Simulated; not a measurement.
# Cs2SbAgCl6, PBE: a self-consistent calculation at fixed positions

Program: an electronic-structure code (development build), plane waves with its own PAW datasets. The cell matches entry 1546185 of the Crystallography Open Database, at 1.036 times its volume per atom.

## Input

Lengths are in Å, energies in eV and positions fractional. Keys for the starting density, mixing and convergence are left out.

```yaml
crystal:
  lattice:
    - [0.0, 5.394395, 5.394395]
    - [5.394395, 0.0, 5.394395]
    - [5.394395, 5.394395, 0.0]
  atoms:
    - { symbol: Cs, position: [0.25, 0.25, 0.25] }
    - { symbol: Cs, position: [0.75, 0.75, 0.75] }
    - { symbol: Sb, position: [0.0, 0.0, 0.0] }
    - { symbol: Ag, position: [0.5, 0.5, 0.5] }
    - { symbol: Cl, position: [0.75373, 0.24627, 0.24627] }
    - { symbol: Cl, position: [0.24627, 0.75373, 0.24627] }
    - { symbol: Cl, position: [0.24627, 0.75373, 0.75373] }
    - { symbol: Cl, position: [0.75373, 0.24627, 0.75373] }
    - { symbol: Cl, position: [0.24627, 0.24627, 0.75373] }
    - { symbol: Cl, position: [0.75373, 0.75373, 0.24627] }
kpoints:
  mp_grid: { grid: [3, 3, 3], shift: [0.0, 0.0, 0.0] }
magnetization:
  spin_polarized: false
scf:
  occupations: { method: fermi_dirac }
  lower_state_search: "off"
hamiltonian:
  pseudopotentials: { kind: paw }
  xc: pbe
basis:
  ecutwfc: 420
```

## Result

- Free energy: -31906.5923 eV per cell, -3190.6592 eV per atom (its zero depends on the PAW datasets)
- Energy extrapolated to zero smearing: -31906.5922 eV per cell
- Valence electrons: 94
- k-points at the start of the run: 4
- Spin: not polarised

Electrons near each atom are the smooth valence density's integral over a sphere (radii in Å: Cs 1.40, Sb 1.40, Ag 1.40, Cl 1.28). The spheres may overlap, only waves up to 11 Å⁻¹ are summed, and the values aren't ionic charges.

| Atom | Electrons |
|---|---|
| Cs 1 | 6.68 |
| Cs 2 | 6.68 |
| Sb 3 | 12.79 |
| Ag 4 | 17.85 |
| Cl 5 | 6.20 |
| Cl 6 | 6.20 |
| Cl 7 | 6.20 |
| Cl 8 | 6.20 |
| Cl 9 | 6.20 |
| Cl 10 | 6.20 |

Long-wave Fourier components of the smooth valence density, as its integral over the cell times exp(-iG·r), in electrons:

| h k l | d, Å | Re | Im |
|---|---|---|---|
| 0 0 1 | 6.229 | -3.47 | 0.00 |
| 0 1 0 | 6.229 | -3.47 | 0.00 |
| 1 0 0 | 6.229 | -3.47 | 0.00 |
| 1 1 1 | 6.229 | -3.47 | 0.00 |
| 0 1 1 | 5.394 | 27.8 | 0.00 |
| 1 0 1 | 5.394 | 27.8 | 0.00 |
| 1 1 0 | 5.394 | 27.8 | 0.00 |
| 0 1 -1 | 3.814 | 24.3 | 0.00 |
| 1 0 -1 | 3.814 | 24.3 | 0.00 |
| 1 1 2 | 3.814 | 24.3 | 0.00 |
| 1 2 1 | 3.814 | 24.3 | 0.00 |
| 1 -1 0 | 3.814 | 24.3 | 0.00 |
| 2 1 1 | 3.814 | 24.3 | 0.00 |
| 0 1 2 | 3.253 | -4.24 | 0.00 |

This state isn't known to be the ground state.
